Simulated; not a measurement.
# Sc3Sb3Ga2Ti2Fe4, LDA: a self-consistent calculation at fixed positions

Program: an electronic-structure code (development build), plane waves with its own PAW datasets. The cell is a stack of two films. It was generated, and needn't be a real material.

## Input

Lengths are in Å, energies in eV and positions fractional. Keys for the starting density, mixing and convergence are left out.

```yaml
crystal:
  lattice:
    - [4.05324, -0.008613, -0.023876]
    - [2.019161, 3.467455, 0.017173]
    - [-0.100036, 0.140841, 16.805619]
  atoms:
    - { symbol: Sc, position: [0.206522, 0.496845, 0.048315] }
    - { symbol: Sc, position: [0.604996, 0.736133, 0.248078] }
    - { symbol: Sc, position: [0.893517, 0.106108, 0.436739] }
    - { symbol: Sb, position: [0.928065, 0.075862, 0.140053] }
    - { symbol: Sb, position: [0.237594, 0.418884, 0.32902] }
    - { symbol: Sb, position: [0.610961, 0.773479, 0.520002] }
    - { symbol: Ga, position: [0.376836, 0.167425, 0.618633] }
    - { symbol: Ga, position: [0.640853, 0.650975, 0.795769] }
    - { symbol: Ti, position: [0.992758, 0.892613, 0.715127] }
    - { symbol: Ti, position: [0.29844, 0.260792, 0.902217] }
    - { symbol: Fe, position: [0.656122, 0.628596, 0.657328] }
    - { symbol: Fe, position: [0.031113, 0.909482, 0.858242] }
    - { symbol: Fe, position: [0.359711, 0.249312, 0.754854] }
    - { symbol: Fe, position: [0.668319, 0.526311, 0.950435] }
kpoints:
  mp_grid: { grid: [5, 5, 1], shift: [0.5, 0.0, 0.5] }
magnetization:
  spin_polarized: false
scf:
  occupations: { method: fermi_dirac }
  lower_state_search: "off"
hamiltonian:
  pseudopotentials: { kind: paw }
  xc: lda
basis:
  ecutwfc: 420
```

## Result

- Free energy: -55270.1695 eV per cell, -3947.8692 eV per atom (its zero depends on the PAW datasets)
- Energy extrapolated to zero smearing: -55269.9741 eV per cell
- Valence electrons: 192
- k-points at the start of the run: 13
- Spin: not polarised

Electrons near each atom are the smooth valence density's integral over a sphere (radii in Å: Sc 1.40, Sb 1.40, Ga 1.40, Ti 1.40, Fe 1.40). The spheres may overlap, only waves up to 11 Å⁻¹ are summed, and the values aren't ionic charges.

| Atom | Electrons |
|---|---|
| Sc 1 | 9.82 |
| Sc 2 | 9.74 |
| Sc 3 | 9.74 |
| Sb 4 | 13.40 |
| Sb 5 | 13.47 |
| Sb 6 | 13.74 |
| Ga 7 | 13.19 |
| Ga 8 | 12.90 |
| Ti 9 | 11.63 |
| Ti 10 | 11.51 |
| Fe 11 | 16.70 |
| Fe 12 | 16.15 |
| Fe 13 | 16.49 |
| Fe 14 | 15.89 |

Long-wave Fourier components of the smooth valence density, as its integral over the cell times exp(-iG·r), in electrons:

| h k l | d, Å | Re | Im |
|---|---|---|---|
| 0 0 1 | 16.803 | 6.33 | 44.9 |
| 0 0 2 | 8.402 | -19.3 | 6.70 |
| 0 0 3 | 5.601 | 2.15 | 2.62 |
| 0 0 4 | 4.201 | -5.69 | 6.11 |
| 1 0 0 | 3.506 | -12.3 | 5.19 |
| 1 1 0 | 3.494 | -11.9 | -7.47 |
| 0 1 0 | 3.471 | -5.89 | 4.79 |
| 1 0 -1 | 3.446 | 15.8 | 10.1 |
| 1 1 -1 | 3.422 | 12.3 | 14.9 |
| 1 0 1 | 3.420 | 13.4 | -21.7 |
| 1 1 1 | 3.420 | 25.5 | -6.75 |
| 0 1 1 | 3.411 | -17.6 | -2.17 |
| 0 1 -1 | 3.388 | -4.03 | -7.32 |
| 0 0 5 | 3.361 | -14.8 | 3.33 |

This state isn't known to be the ground state.
